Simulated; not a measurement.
# Sr2Te2Sc, PBE: a self-consistent calculation at fixed positions

Program: an electronic-structure code (development build), plane waves with its own PAW datasets. The cell is a crystal's, with a point defect. It was generated, and needn't be a real material.

## Input

Lengths are in Å, energies in eV and positions fractional. Keys for the starting density, mixing and convergence are left out.

```yaml
crystal:
  lattice:
    - [-7.029039, 3.352725, 3.427916]
    - [3.557383, 0.037938, 3.475704]
    - [3.565028, 3.423447, 0.030294]
  atoms:
    - { symbol: Sr, position: [0.005947, 0.002598, 0.005605] }
    - { symbol: Sr, position: [0.497475, 0.502333, 0.496252] }
    - { symbol: Te, position: [0.253224, 0.734169, 0.756589] }
    - { symbol: Te, position: [0.742955, 0.223617, 0.256016] }
    - { symbol: Sc, position: [0.645898, 0.83539, 0.870435] }
kpoints:
  mp_grid: { grid: [3, 4, 5], shift: [0.5, 0.0, 0.0] }
magnetization:
  spin_polarized: false
scf:
  occupations: { method: fermi_dirac }
  lower_state_search: "off"
hamiltonian:
  pseudopotentials: { kind: paw }
  xc: pbe
basis:
  ecutwfc: 420
```

## Result

- Free energy: -23187.2577 eV per cell, -4637.4515 eV per atom (its zero depends on the PAW datasets)
- Energy extrapolated to zero smearing: -23187.1438 eV per cell
- Valence electrons: 63
- k-points at the start of the run: 31
- Spin: not polarised

Electrons near each atom are the smooth valence density's integral over a sphere (radii in Å: Sr 1.40, Te 1.40, Sc 1.40). The spheres may overlap, only waves up to 11 Å⁻¹ are summed, and the values aren't ionic charges.

| Atom | Electrons |
|---|---|
| Sr 1 | 8.05 |
| Sr 2 | 8.13 |
| Te 3 | 14.16 |
| Te 4 | 14.22 |
| Sc 5 | 9.79 |

Long-wave Fourier components of the smooth valence density, as its integral over the cell times exp(-iG·r), in electrons:

| h k l | d, Å | Re | Im |
|---|---|---|---|
| 1 0 0 | 7.941 | -7.07 | 7.43 |
| 1 -1 -1 | 4.275 | 7.45 | 3.09 |
| 0 1 0 | 4.169 | 4.83 | 7.03 |
| 0 0 1 | 4.123 | 5.46 | 5.46 |
| 0 1 1 | 4.042 | -13.2 | 5.07 |
| 1 0 -1 | 3.995 | -9.76 | 6.43 |
| 1 -1 0 | 3.983 | -7.97 | 10.1 |
| 2 0 0 | 3.971 | -13.1 | -8.32 |
| 2 -1 -1 | 3.537 | 26.1 | 2.27 |
| 1 1 0 | 3.456 | 24.4 | 1.90 |
| 1 0 1 | 3.396 | 24.2 | -0.03 |
| 2 0 -1 | 3.191 | -4.68 | -3.28 |
| 1 1 1 | 3.171 | -2.64 | -5.71 |
| 2 -1 0 | 3.158 | -5.80 | -2.34 |

This state isn't known to be the ground state.
